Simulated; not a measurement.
# Ti2La6O2, r2SCAN +U: a self-consistent calculation at fixed positions

Program: an electronic-structure code (development build), plane waves with its own PAW datasets. The cell is a known structure type with other elements put in, at an estimated volume. It was generated, and needn't be a real material.

## Input

Lengths are in Å, energies in eV and positions fractional. Keys for the starting density, mixing and convergence are left out.

```yaml
crystal:
  lattice:
    - [9.99398155, 0.0, 0.0]
    - [0.0, 4.99699078, 0.0]
    - [0.0, 0.0, 4.99699078]
  atoms:
    - { symbol: Ti, position: [0.25, 0.5, 0.5] }
    - { symbol: Ti, position: [0.75, 0.5, 0.5] }
    - { symbol: La, position: [0.25, 0.0, 0.0] }
    - { symbol: La, position: [0.75, 0.0, 0.0] }
    - { symbol: La, position: [0.0, 0.5, 0.0] }
    - { symbol: La, position: [0.5, 0.5, 0.0] }
    - { symbol: La, position: [0.0, 0.0, 0.5] }
    - { symbol: La, position: [0.5, 0.0, 0.5] }
    - { symbol: O, position: [0.0, 0.0, 0.0] }
    - { symbol: O, position: [0.5, 0.0, 0.0] }
kpoints:
  mp_grid: { grid: [2, 4, 4], shift: [0.0, 0.0, 0.0] }
magnetization:
  spin_polarized: true
scf:
  occupations: { method: methfessel_paxton, width: 0.145 }
hamiltonian:
  pseudopotentials: { kind: paw }
  xc: r2scan
  hubbard:
    projectors: all-electron-ortho-atomic
    sites: [{ species: Ti, l: d, u: 6.72, j: 0.72 }]
basis:
  ecutwfc: 500
```

## Result

- Free energy: -43735.1941 eV per cell, -4373.5194 eV per atom (its zero depends on the PAW datasets)
- Energy extrapolated to zero smearing: -43735.1948 eV per cell
- Valence electrons: 102
- k-points at the start of the run: 20 (the crystal's symmetry wasn't imposed)
- Spin: collinear
- Total spin moment of the cell: about 3.7 μB

Electrons near each atom are the smooth valence density's integral over a sphere (radii in Å: Ti 1.40, La 1.40, O 0.95). The spheres may overlap, only waves up to 11 Å⁻¹ are summed, and the values aren't ionic charges. The spin moments are the program's own, from other spheres that don't overlap.

| Atom | Electrons | Spin moment, μB |
|---|---|---|
| Ti 1 | 10.50 | 1.86 |
| Ti 2 | 10.50 | 1.86 |
| La 3 | 8.35 | -0.01 |
| La 4 | 8.35 | -0.01 |
| La 5 | 8.35 | -0.01 |
| La 6 | 8.35 | -0.01 |
| La 7 | 8.35 | -0.01 |
| La 8 | 8.35 | -0.01 |
| O 9 | 5.74 | 0.00 |
| O 10 | 5.74 | 0.00 |

Long-wave Fourier components of the smooth valence density, as its integral over the cell times exp(-iG·r), in electrons:

| h k l | d, Å | Re | Im |
|---|---|---|---|
| 0 0 1 | 4.997 | 6.03 | 0.00 |
| 0 1 0 | 4.997 | 6.03 | 0.00 |
| 2 0 0 | 4.997 | 6.03 | 0.00 |
| 0 1 1 | 3.533 | 15.7 | 0.00 |
| 0 1 -1 | 3.533 | 15.7 | 0.00 |
| 2 0 1 | 3.533 | 15.7 | 0.00 |
| 2 0 -1 | 3.533 | 15.7 | 0.00 |
| 2 1 0 | 3.533 | 15.7 | 0.00 |
| 2 -1 0 | 3.533 | 15.7 | 0.00 |
| 2 1 1 | 2.885 | -27.2 | 0.00 |
| 2 1 -1 | 2.885 | -27.2 | 0.00 |
| 2 -1 1 | 2.885 | -27.2 | 0.00 |
| 2 -1 -1 | 2.885 | -27.2 | 0.00 |
| 0 0 2 | 2.498 | 36.7 | 0.00 |

This state isn't known to be the ground state.
